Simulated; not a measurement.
# GaHGeYb, r2SCAN: a self-consistent calculation at fixed positions

Program: an electronic-structure code (development build), plane waves with its own PAW datasets. The cell is a known structure type with other elements put in, then strained and with its atoms displaced. It was generated, and needn't be a real material.

## Input

Lengths are in Å, energies in eV and positions fractional. Keys for the starting density, mixing and convergence are left out.

```yaml
crystal:
  lattice:
    - [2.092467, 3.645253, -0.002585]
    - [-2.074994, 3.635165, 0.010115]
    - [-0.014684, 0.005026, 4.811377]
  atoms:
    - { symbol: Ga, position: [0.667949, 0.668624, 0.562632] }
    - { symbol: H, position: [0.669076, 0.657972, 0.925646] }
    - { symbol: Ge, position: [0.33295, 0.340008, 0.417372] }
    - { symbol: Yb, position: [0.010721, 0.987121, 0.982126] }
kpoints:
  mp_grid: { grid: [5, 5, 4], shift: [0.5, 0.0, 0.5] }
magnetization:
  spin_polarized: false
scf:
  occupations: { method: methfessel_paxton, width: 0.0773 }
  lower_state_search: standard
hamiltonian:
  pseudopotentials: { kind: paw }
  xc: r2scan
basis:
  ecutwfc: 500
```

## Result

- Free energy: -21916.9753 eV per cell, -5479.2438 eV per atom (its zero depends on the PAW datasets)
- Energy extrapolated to zero smearing: -21916.9754 eV per cell
- Valence electrons: 52
- k-points at the start of the run: 50
- Spin: not polarised

Electrons near each atom are the smooth valence density's integral over a sphere (radii in Å: Ga 1.40, H 0.66, Ge 1.40, Yb 1.40). The spheres may overlap, only waves up to 11 Å⁻¹ are summed, and the values aren't ionic charges.

| Atom | Electrons |
|---|---|
| Ga 1 | 12.29 |
| H 2 | 0.69 |
| Ge 3 | 13.11 |
| Yb 4 | 22.03 |

Long-wave Fourier components of the smooth valence density, as its integral over the cell times exp(-iG·r), in electrons:

| h k l | d, Å | Re | Im |
|---|---|---|---|
| 0 0 1 | 4.811 | 0.28 | 0.96 |
| 1 1 0 | 3.640 | 7.59 | 0.54 |
| 1 0 0 | 3.624 | 7.41 | -1.19 |
| 0 1 0 | 3.609 | 6.96 | 1.74 |
| 1 1 1 | 2.906 | 31.3 | 1.53 |
| 1 0 -1 | 2.901 | 31.1 | -2.89 |
| 1 1 -1 | 2.900 | 16.5 | -2.69 |
| 0 1 1 | 2.896 | 16.7 | 4.10 |
| 1 0 1 | 2.889 | 16.6 | 1.77 |
| 0 1 -1 | 2.878 | 31.3 | -0.92 |
| 0 0 2 | 2.406 | 24.1 | 5.19 |
| 2 1 0 | 2.102 | 27.8 | -1.15 |
| 1 2 0 | 2.093 | 27.6 | 0.39 |
| 1 -1 0 | 2.084 | 27.5 | -1.52 |

This state isn't known to be the ground state.
